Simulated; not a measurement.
# O12B3SiSc4, r2SCAN: a self-consistent calculation at fixed positions

Program: an electronic-structure code (development build), plane waves with its own PAW datasets. The cell is a crystal's, with a point defect. It was generated, and needn't be a real material.

## Input

Lengths are in Å, energies in eV and positions fractional. Keys for the starting density, mixing and convergence are left out.

```yaml
crystal:
  lattice:
    - [6.927034, 3.91231, 0.204908]
    - [-2.369873, 4.017726, -0.014418]
    - [-2.221942, 1.406812, 4.936168]
  atoms:
    - { symbol: O, position: [0.481907, 0.267628, 0.748073] }
    - { symbol: O, position: [0.978399, 0.777222, 0.740808] }
    - { symbol: O, position: [0.12748, 0.33507, 0.753662] }
    - { symbol: O, position: [0.626662, 0.835771, 0.75031] }
    - { symbol: O, position: [0.271453, 0.778809, 0.748488] }
    - { symbol: O, position: [0.771818, 0.272804, 0.747938] }
    - { symbol: O, position: [0.017536, 0.230961, 0.250423] }
    - { symbol: O, position: [0.51939, 0.731476, 0.246978] }
    - { symbol: O, position: [0.378931, 0.165655, 0.252013] }
    - { symbol: O, position: [0.872633, 0.664986, 0.246021] }
    - { symbol: O, position: [0.230153, 0.731856, 0.254492] }
    - { symbol: O, position: [0.728094, 0.227152, 0.250605] }
    - { symbol: B, position: [0.123042, 0.623722, 0.75185] }
    - { symbol: Si, position: [0.626564, 0.125178, 0.749228] }
    - { symbol: B, position: [0.373269, 0.874674, 0.24913] }
    - { symbol: B, position: [0.870491, 0.381922, 0.245317] }
    - { symbol: Sc, position: [0.998264, 4.0e-06, 0.00167] }
    - { symbol: Sc, position: [0.500722, 0.5015, 0.000878] }
    - { symbol: Sc, position: [0.249756, 0.253766, 0.494708] }
    - { symbol: Sc, position: [0.751806, 0.746816, 0.499049] }
kpoints:
  mp_grid: { grid: [3, 4, 4], shift: [0.0, 0.5, 0.5] }
magnetization:
  spin_polarized: false
scf:
  occupations: { method: fermi_dirac }
  lower_state_search: "off"
hamiltonian:
  pseudopotentials: { kind: paw }
  xc: r2scan
basis:
  ecutwfc: 500
```

## Result

- Free energy: -16517.4300 eV per cell, -825.8715 eV per atom (its zero depends on the PAW datasets)
- Energy extrapolated to zero smearing: -16517.3249 eV per cell
- Valence electrons: 129
- k-points at the start of the run: 24
- Spin: not polarised

Electrons near each atom are the smooth valence density's integral over a sphere (radii in Å: O 0.95, B 1.15, Si 1.40, Sc 1.40). The spheres may overlap, only waves up to 11 Å⁻¹ are summed, and the values aren't ionic charges.

| Atom | Electrons |
|---|---|
| O 1 | 6.20 |
| O 2 | 6.01 |
| O 3 | 6.03 |
| O 4 | 6.22 |
| O 5 | 5.98 |
| O 6 | 6.21 |
| O 7 | 5.99 |
| O 8 | 6.00 |
| O 9 | 6.02 |
| O 10 | 6.06 |
| O 11 | 6.04 |
| O 12 | 6.02 |
| B 13 | 5.65 |
| Si 14 | 11.21 |
| B 15 | 5.81 |
| B 16 | 5.86 |
| Sc 17 | 10.19 |
| Sc 18 | 10.26 |
| Sc 19 | 10.19 |
| Sc 20 | 10.28 |

Long-wave Fourier components of the smooth valence density, as its integral over the cell times exp(-iG·r), in electrons:

| h k l | d, Å | Re | Im |
|---|---|---|---|
| 1 0 0 | 7.778 | -0.51 | 0.93 |
| 0 0 1 | 4.973 | -0.31 | -0.19 |
| 1 0 -1 | 4.659 | 0.03 | 0.20 |
| 0 1 0 | 4.231 | 0.35 | -0.01 |
| 0 1 1 | 4.214 | 0.09 | 0.35 |
| 2 0 0 | 3.889 | -0.15 | 0.46 |
| 1 -1 -1 | 3.883 | 0.05 | 0.69 |
| 1 0 1 | 3.839 | -0.39 | 0.35 |
| 1 1 0 | 3.834 | 0.03 | -0.05 |
| 1 -1 0 | 3.610 | 12.9 | -0.27 |
| 1 1 1 | 3.549 | 12.7 | -0.48 |
| 2 0 -1 | 3.435 | 12.6 | -0.07 |
| 2 -1 -1 | 3.024 | -0.23 | 0.11 |
| 2 1 0 | 2.972 | 0.20 | 0.01 |

This state isn't known to be the ground state.
